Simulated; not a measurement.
# B6Cr2Th, PBE0: a self-consistent calculation at fixed positions

Program: an electronic-structure code (development build), plane waves with its own PAW datasets. The cell is a crystal's, with a point defect. It was generated, and needn't be a real material.

## Input

Lengths are in Å, energies in eV and positions fractional. Keys for the starting density, mixing and convergence are left out.

```yaml
crystal:
  lattice:
    - [-1.6205, 3.342455, 4.219174]
    - [3.249663, -0.00628, 0.00822]
    - [1.607393, 3.228849, -4.134599]
  atoms:
    - { symbol: B, position: [0.537465, 0.29715, 0.940809] }
    - { symbol: B, position: [0.069036, 0.318303, 0.46196] }
    - { symbol: Cr, position: [0.464891, 0.709261, 0.070226] }
    - { symbol: B, position: [0.939043, 0.704375, 0.539188] }
    - { symbol: B, position: [0.341319, 0.846071, 0.652313] }
    - { symbol: Cr, position: [0.653936, 0.167066, 0.346577] }
    - { symbol: Th, position: [0.005742, 0.001204, 0.003671] }
    - { symbol: B, position: [0.645575, 0.510637, 0.640803] }
    - { symbol: B, position: [0.358849, 0.494227, 0.362638] }
kpoints:
  mp_grid: { grid: [2, 4, 3], shift: [0, 0, 0] }
magnetization:
  spin_polarized: false
scf:
  occupations: { method: fermi_dirac, width: 0.0176 }
hamiltonian:
  pseudopotentials: { kind: paw }
  xc: pbe0
basis:
  ecutwfc: 420
```

## Result

The hybrid ran on the mesh above. Its free energy and density were then corrected to a 4×6×4 mesh, by adding the change that a PBE run showed between the two meshes.

- Free energy: -20917.1122 eV per cell, -2324.1236 eV per atom (its zero depends on the PAW datasets)
- Valence electrons: 58
- k-points at the start of the run: 14
- Spin: not polarised

Electrons near each atom are the smooth valence density's integral over a sphere (radii in Å: B 1.15, Cr 1.40, Th 1.40). The spheres may overlap, only waves up to 11 Å⁻¹ are summed, and the values aren't ionic charges.

| Atom | Electrons |
|---|---|
| B 1 | 3.60 |
| B 2 | 3.17 |
| Cr 3 | 15.30 |
| B 4 | 3.14 |
| B 5 | 2.55 |
| Cr 6 | 14.35 |
| Th 7 | 8.69 |
| B 8 | 3.13 |
| B 9 | 3.54 |

Long-wave Fourier components of the smooth valence density, as the integral over the cell of the density times exp(-iG·r), in electrons:

| h k l | d, Å | Re | Im |
|---|---|---|---|
| 1 0 0 | 5.231 | -12.9 | 5.60 |
| 0 0 1 | 5.102 | 5.50 | -12.5 |
| 1 0 -1 | 4.180 | -8.05 | -14.5 |
| 1 0 1 | 3.285 | 0.67 | 1.86 |
| 0 1 0 | 3.034 | 2.54 | 0.80 |
| 1 -1 -1 | 3.023 | 2.61 | 1.08 |
| 1 -1 0 | 2.917 | -4.64 | 7.12 |
| 0 1 1 | 2.908 | -3.19 | 8.49 |
| 2 0 0 | 2.616 | 9.07 | -4.10 |
| 2 0 -1 | 2.589 | 15.5 | 7.55 |
| 0 0 2 | 2.551 | 6.68 | 1.15 |
| 1 0 -2 | 2.542 | 6.89 | -4.67 |
| 1 1 0 | 2.405 | 9.74 | 0.17 |
| 2 -1 -1 | 2.400 | 9.71 | 1.12 |

This state isn't known to be the ground state. Spin polarisation was switched off, and a magnetic state may lie much lower.
